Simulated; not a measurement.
# S2KFe2, r2SCAN: a self-consistent calculation at fixed positions

Program: an electronic-structure code (development build), plane waves with its own PAW datasets. The cell is a known structure type with other elements put in, at an estimated volume. It was generated, and needn't be a real material.

## Input

Lengths are in Å, energies in eV and positions fractional. Keys for the starting density, mixing and convergence are left out.

```yaml
crystal:
  lattice:
    - [0.0, 3.78586726, 0.0]
    - [3.78586726, 0.0, 0.0]
    - [1.89293363, 1.89293363, -6.4058158]
  atoms:
    - { symbol: S, position: [0.36, 0.36, 0.28] }
    - { symbol: S, position: [0.64, 0.64, 0.72] }
    - { symbol: K, position: [0.0, 0.0, 0.0] }
    - { symbol: Fe, position: [0.75, 0.25, 0.5] }
    - { symbol: Fe, position: [0.25, 0.75, 0.5] }
kpoints:
  mp_grid: { grid: [5, 5, 3], shift: [0.5, 0.5, 0.0] }
magnetization:
  spin_polarized: true
scf:
  occupations: { method: gaussian, width: 0.0749 }
hamiltonian:
  pseudopotentials: { kind: paw }
  xc: r2scan
basis:
  ecutwfc: 500
```

## Result

- Free energy: -12329.7235 eV per cell, -2465.9447 eV per atom (its zero depends on the PAW datasets)
- Energy extrapolated to zero smearing: -12329.7207 eV per cell
- Valence electrons: 53
- k-points at the start of the run: 24
- Spin: collinear
- Total spin moment of the cell: about 7.0 μB

Electrons near each atom are the smooth valence density's integral over a sphere (radii in Å: S 1.32, K 1.40, Fe 1.40). The spheres may overlap, only waves up to 11 Å⁻¹ are summed, and the values aren't ionic charges. The spin moments are the program's own, from other spheres that don't overlap.

| Atom | Electrons | Spin moment, μB |
|---|---|---|
| S 1 | 5.56 | 0.18 |
| S 2 | 5.56 | 0.18 |
| K 3 | 7.88 | 0.01 |
| Fe 4 | 15.68 | 3.18 |
| Fe 5 | 15.68 | 3.18 |

Long-wave Fourier components of the smooth valence density, as its integral over the cell times exp(-iG·r), in electrons:

| h k l | d, Å | Re | Im |
|---|---|---|---|
| 0 0 1 | 6.406 | -23.6 | 0.00 |
| 0 1 0 | 3.631 | 1.41 | 0.00 |
| 0 1 1 | 3.631 | 1.41 | 0.00 |
| 1 0 0 | 3.631 | 1.41 | 0.00 |
| 1 0 1 | 3.631 | 1.41 | 0.00 |
| 0 0 2 | 3.203 | 23.4 | 0.00 |
| 0 1 2 | 2.833 | 8.90 | 0.00 |
| 0 1 -1 | 2.833 | 8.91 | 0.00 |
| 1 0 2 | 2.833 | 8.90 | 0.00 |
| 1 0 -1 | 2.833 | 8.91 | 0.00 |
| 1 1 1 | 2.677 | -12.4 | 0.00 |
| 1 -1 0 | 2.677 | -12.4 | 0.00 |
| 1 1 0 | 2.470 | 23.6 | 0.00 |
| 1 1 2 | 2.470 | 23.5 | 0.00 |

This state isn't known to be the ground state.
